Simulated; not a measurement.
# O2Tm2I2, PBE with spin-orbit coupling: a self-consistent calculation at fixed positions

Program: an electronic-structure code (development build), plane waves with its own PAW datasets. The cell is a known structure type with other elements put in, then strained and with its atoms displaced. It was generated, and needn't be a real material.

## Input

Lengths are in Å, energies in eV and positions fractional. Keys for the starting density, mixing and convergence are left out.

```yaml
crystal:
  lattice:
    - [3.977796, -0.137225, -0.022214]
    - [-0.137225, 4.157425, 0.068223]
    - [-0.050411, 0.15482, 9.254767]
  atoms:
    - { symbol: O, position: [0.994518, 0.996336, 0.994049] }
    - { symbol: O, position: [0.484068, 0.491897, 0.004961] }
    - { symbol: Tm, position: [0.979161, 0.489123, 0.119751], spin: 2, spin_axis: [0.41675, -0.73323, -0.53731] }
    - { symbol: Tm, position: [0.512809, 0.030029, 0.858778], spin: 2, spin_axis: [0.41675, -0.73323, -0.53731] }
    - { symbol: I, position: [0.982779, 0.483514, 0.667602] }
    - { symbol: I, position: [0.479542, 0.987608, 0.331809] }
kpoints:
  mp_grid: { grid: [5, 4, 2], shift: [0.5, 0.0, 0.5] }
magnetization:
  noncollinear: true
  spin_orbit: true
scf:
  occupations: { method: methfessel_paxton, width: 0.0111 }
hamiltonian:
  pseudopotentials: { kind: paw_fr }
  xc: pbe
basis:
  ecutwfc: 420
```

## Result

- Free energy: -42028.9351 eV per cell, -7004.8225 eV per atom (its zero depends on the PAW datasets)
- Energy extrapolated to zero smearing: -42028.9351 eV per cell
- Valence electrons: 92
- k-points at the start of the run: 40
- Spin: spinor wavefunctions
- Total spin moment of the cell: about (-1.9, -1.6, 1.3) μB

Electrons near each atom are the smooth valence density's integral over a sphere (radii in Å: O 0.95, Tm 1.40, I 1.40). The spheres may overlap, only waves up to 11 Å⁻¹ are summed, and the values aren't ionic charges. The spin moments are the program's own, under a smooth weight round each atom that overlaps its neighbours', so an atom can show some of a neighbour's spin and they needn't add up to the total.

| Atom | Electrons | Spin moment (x, y, z), μB |
|---|---|---|
| O 1 | 5.62 | -0.08, -0.07, 0.06 |
| O 2 | 5.64 | -0.09, -0.08, 0.06 |
| Tm 3 | 20.71 | -0.93, -0.63, 0.44 |
| Tm 4 | 20.66 | -0.72, -0.71, 0.66 |
| I 5 | 15.11 | -0.01, -0.01, 0.01 |
| I 6 | 15.08 | -0.04, -0.02, 0.01 |

Long-wave Fourier components of the smooth valence density, as its integral over the cell times exp(-iG·r), in electrons:

| h k l | d, Å | Re | Im |
|---|---|---|---|
| 0 0 1 | 9.251 | 25.6 | 1.98 |
| 0 0 2 | 4.625 | -5.34 | -0.30 |
| 0 1 0 | 4.149 | -0.23 | -5.17 |
| 1 0 0 | 3.971 | -0.05 | 3.19 |
| 0 1 1 | 3.832 | 1.80 | 1.71 |
| 0 1 -1 | 3.740 | -5.47 | -7.64 |
| 1 0 -1 | 3.662 | 3.60 | 6.55 |
| 1 0 1 | 3.637 | -0.40 | -1.96 |
| 0 1 2 | 3.140 | -4.12 | 50.6 |
| 0 0 3 | 3.084 | 5.66 | -4.79 |
| 0 1 -2 | 3.039 | -4.44 | -48.4 |
| 1 0 -2 | 3.027 | 1.43 | 47.3 |
| 1 0 2 | 2.999 | 7.06 | -47.6 |
| 1 -1 0 | 2.970 | -41.9 | -2.93 |

This state isn't known to be the ground state. An open f shell has many self-consistent states, and a run often ends in a higher one.
